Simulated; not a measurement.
# Cl6Na2, r2SCAN: a self-consistent calculation at fixed positions

Program: an electronic-structure code (development build), plane waves with its own PAW datasets. The cell is a known structure type with other elements put in, then strained and with its atoms displaced. It was generated, and needn't be a real material.

## Input

Lengths are in Å, energies in eV and positions fractional. Keys for the starting density, mixing and convergence are left out.

```yaml
crystal:
  lattice:
    - [7.153659, 0.08477, -0.025527]
    - [-3.503416, 6.110402, 0.105376]
    - [-0.014572, 0.061046, 4.278318]
  atoms:
    - { symbol: Cl, position: [0.402759, 0.31201, 0.273614] }
    - { symbol: Cl, position: [0.071656, 0.390018, 0.732358] }
    - { symbol: Cl, position: [0.718818, 0.090403, 0.220641] }
    - { symbol: Cl, position: [0.603199, 0.686952, 0.769597] }
    - { symbol: Cl, position: [0.908349, 0.600762, 0.245696] }
    - { symbol: Cl, position: [0.317609, 0.908582, 0.728658] }
    - { symbol: Na, position: [0.32887, 0.655498, 0.278465] }
    - { symbol: Na, position: [0.654949, 0.342261, 0.760048] }
kpoints:
  mp_grid: { grid: [3, 3, 4], shift: [0.0, 0.5, 0.5] }
magnetization:
  spin_polarized: false
scf:
  occupations: { method: cold, width: 0.1171 }
  lower_state_search: "off"
hamiltonian:
  pseudopotentials: { kind: paw }
  xc: r2scan
basis:
  ecutwfc: 500
```

## Result

- Free energy: -9482.3938 eV per cell, -1185.2992 eV per atom (its zero depends on the PAW datasets)
- Energy extrapolated to zero smearing: -9482.3826 eV per cell
- Valence electrons: 60
- k-points at the start of the run: 18
- Spin: not polarised

Electrons near each atom are the smooth valence density's integral over a sphere (radii in Å: Cl 1.28, Na 1.40). The spheres may overlap, only waves up to 11 Å⁻¹ are summed, and the values aren't ionic charges.

| Atom | Electrons |
|---|---|
| Cl 1 | 6.03 |
| Cl 2 | 6.00 |
| Cl 3 | 5.97 |
| Cl 4 | 6.01 |
| Cl 5 | 6.00 |
| Cl 6 | 6.01 |
| Na 7 | 8.31 |
| Na 8 | 8.34 |

Long-wave Fourier components of the smooth valence density, as its integral over the cell times exp(-iG·r), in electrons:

| h k l | d, Å | Re | Im |
|---|---|---|---|
| 1 0 0 | 6.248 | -11.3 | 0.81 |
| 0 1 0 | 6.149 | -12.8 | -0.33 |
| 1 -1 0 | 6.119 | -10.3 | 0.36 |
| 0 0 1 | 4.277 | -1.17 | 0.13 |
| 1 1 0 | 3.594 | 5.95 | -0.13 |
| 2 -1 0 | 3.576 | 3.51 | 2.50 |
| 0 1 1 | 3.561 | 5.50 | -0.58 |
| 1 0 1 | 3.543 | -4.66 | 2.43 |
| 1 -1 -1 | 3.541 | -5.39 | -0.33 |
| 1 -2 0 | 3.521 | 4.76 | 1.50 |
| 1 0 -1 | 3.515 | 5.10 | 4.89 |
| 1 -1 1 | 3.471 | 6.25 | -0.92 |
| 0 1 -1 | 3.464 | -3.67 | -0.93 |
| 2 0 0 | 3.124 | -5.92 | 1.12 |

This state isn't known to be the ground state.
